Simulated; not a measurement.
# Si2As2Ta2, r2SCAN: a self-consistent calculation at fixed positions

Program: an electronic-structure code (development build), plane waves with its own PAW datasets. The cell matches entry 9008349 of the Crystallography Open Database, at 0.971 times its volume per atom.

## Input

Lengths are in Å, energies in eV and positions fractional. Keys for the starting density, mixing and convergence are left out.

```yaml
crystal:
  lattice:
    - [3.464345, 0.0, 0.0]
    - [0.0, 3.464345, 0.0]
    - [0.0, 0.0, 7.779183]
  atoms:
    - { symbol: Si, position: [0.0, 0.0, 0.0] }
    - { symbol: Si, position: [0.5, 0.5, 0.0] }
    - { symbol: As, position: [0.5, 0.0, 0.609] }
    - { symbol: As, position: [0.0, 0.5, 0.391] }
    - { symbol: Ta, position: [0.5, 0.0, 0.256] }
    - { symbol: Ta, position: [0.0, 0.5, 0.744] }
kpoints:
  mp_grid: { grid: [5, 5, 3], shift: [0.5, 0.5, 0.0] }
magnetization:
  spin_polarized: false
scf:
  occupations: { method: cold, width: 0.1008 }
  lower_state_search: "off"
hamiltonian:
  pseudopotentials: { kind: paw }
  xc: r2scan
basis:
  ecutwfc: 500
```

## Result

- Free energy: -30899.1642 eV per cell, -5149.8607 eV per atom (its zero depends on the PAW datasets)
- Energy extrapolated to zero smearing: -30899.1647 eV per cell
- Valence electrons: 64
- k-points at the start of the run: 12
- Spin: not polarised

Electrons near each atom are the smooth valence density's integral over a sphere (radii in Å: Si 1.40, As 1.40, Ta 1.40). The spheres may overlap, only waves up to 11 Å⁻¹ are summed, and the values aren't ionic charges.

| Atom | Electrons |
|---|---|
| Si 1 | 3.91 |
| Si 2 | 3.91 |
| As 3 | 14.39 |
| As 4 | 14.39 |
| Ta 5 | 11.43 |
| Ta 6 | 11.43 |

Long-wave Fourier components of the smooth valence density, as its integral over the cell times exp(-iG·r), in electrons:

| h k l | d, Å | Re | Im |
|---|---|---|---|
| 0 0 1 | 7.779 | -15.9 | 0.00 |
| 0 0 2 | 3.890 | -8.50 | 0.00 |
| 0 1 1 | 3.165 | 0.00 | -0.83 |
| 0 1 -1 | 3.165 | 0.00 | 0.83 |
| 1 0 1 | 3.165 | 0.00 | 0.83 |
| 1 0 -1 | 3.165 | 0.00 | -0.83 |
| 0 0 3 | 2.593 | 10.8 | 0.00 |
| 0 1 2 | 2.587 | 0.00 | -17.0 |
| 0 1 -2 | 2.587 | 0.00 | 17.0 |
| 1 0 2 | 2.587 | 0.00 | 17.0 |
| 1 0 -2 | 2.587 | 0.00 | -17.0 |
| 1 1 0 | 2.450 | -26.3 | 0.00 |
| 1 -1 0 | 2.450 | -26.3 | 0.00 |
| 1 1 1 | 2.337 | 14.0 | 0.00 |

This state isn't known to be the ground state.
